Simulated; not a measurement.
# SrCoO2, a composed functional: a self-consistent calculation at fixed positions

Program: an electronic-structure code (development build), plane waves with its own PAW datasets. The cell is a known structure type with other elements put in, at an estimated volume. It was generated, and needn't be a real material.

## Input

Lengths are in Å, energies in eV and positions fractional. Keys for the starting density, mixing and convergence are left out.

```yaml
crystal:
  lattice:
    - [0.770478, -3.125039, 0.0]
    - [0.770478, -1.467536, -2.759025]
    - [5.952321, 3.125039, 0.0]
  atoms:
    - { symbol: Sr, position: [0.0, 0.0, 0.0] }
    - { symbol: Co, position: [0.0, 0.5, 0.5], spin: 3.0 }
    - { symbol: O, position: [0.222, 0.889, 0.333] }
    - { symbol: O, position: [0.778, 0.111, 0.667] }
kpoints:
  mp_grid: { grid: [7, 6, 3], shift: [0, 0, 0] }
magnetization:
  spin_polarized: true
scf:
  occupations: { method: fermi_dirac, width: 0.0153 }
hamiltonian:
  pseudopotentials: { kind: paw }
  xc:
    exchange: pbe
    correlation: pbe
    exx: { coeff: 0.236, omega: 0.241 }
basis:
  ecutwfc: 420
```

## Result

- Free energy: -9803.8922 eV per cell, -2450.9730 eV per atom (its zero depends on the PAW datasets)
- Energy extrapolated to zero smearing: -9803.8920 eV per cell
- Valence electrons: 39
- k-points at the start of the run: 64
- Spin: collinear
- Total spin moment of the cell: about 3.5 μB

Electrons near each atom are the smooth valence density's integral over a sphere (radii in Å: Sr 1.40, Co 1.39, O 0.95). The spheres may overlap, only waves up to 11 Å⁻¹ are summed, and the values aren't ionic charges. The spin moments are the program's own, from other spheres that don't overlap.

| Atom | Electrons | Spin moment, μB |
|---|---|---|
| Sr 1 | 8.46 | 0.01 |
| Co 2 | 16.12 | 2.92 |
| O 3 | 5.70 | 0.23 |
| O 4 | 5.70 | 0.23 |

Long-wave Fourier components of the smooth valence density, as its integral over the cell times exp(-iG·r), in electrons:

| h k l | d, Å | Re | Im |
|---|---|---|---|
| 0 0 1 | 6.461 | -13.4 | 0.00 |
| 0 0 2 | 3.230 | 12.8 | 0.00 |
| 1 1 0 | 2.759 | -0.99 | 0.00 |
| 0 1 0 | 2.759 | -0.94 | 0.00 |
| 1 0 -1 | 2.759 | -0.92 | 0.00 |
| 0 1 1 | 2.679 | 17.2 | 0.00 |
| 1 0 0 | 2.679 | 17.2 | 0.00 |
| 1 1 -1 | 2.679 | 17.2 | 0.00 |
| 0 1 -1 | 2.416 | 7.27 | 0.00 |
| 1 0 -2 | 2.416 | 7.29 | 0.00 |
| 1 1 1 | 2.416 | 7.29 | 0.00 |
| 1 0 1 | 2.263 | -14.1 | 0.00 |
| 1 1 -2 | 2.263 | -14.1 | 0.00 |
| 0 1 2 | 2.263 | -14.1 | 0.00 |

This state isn't known to be the ground state.
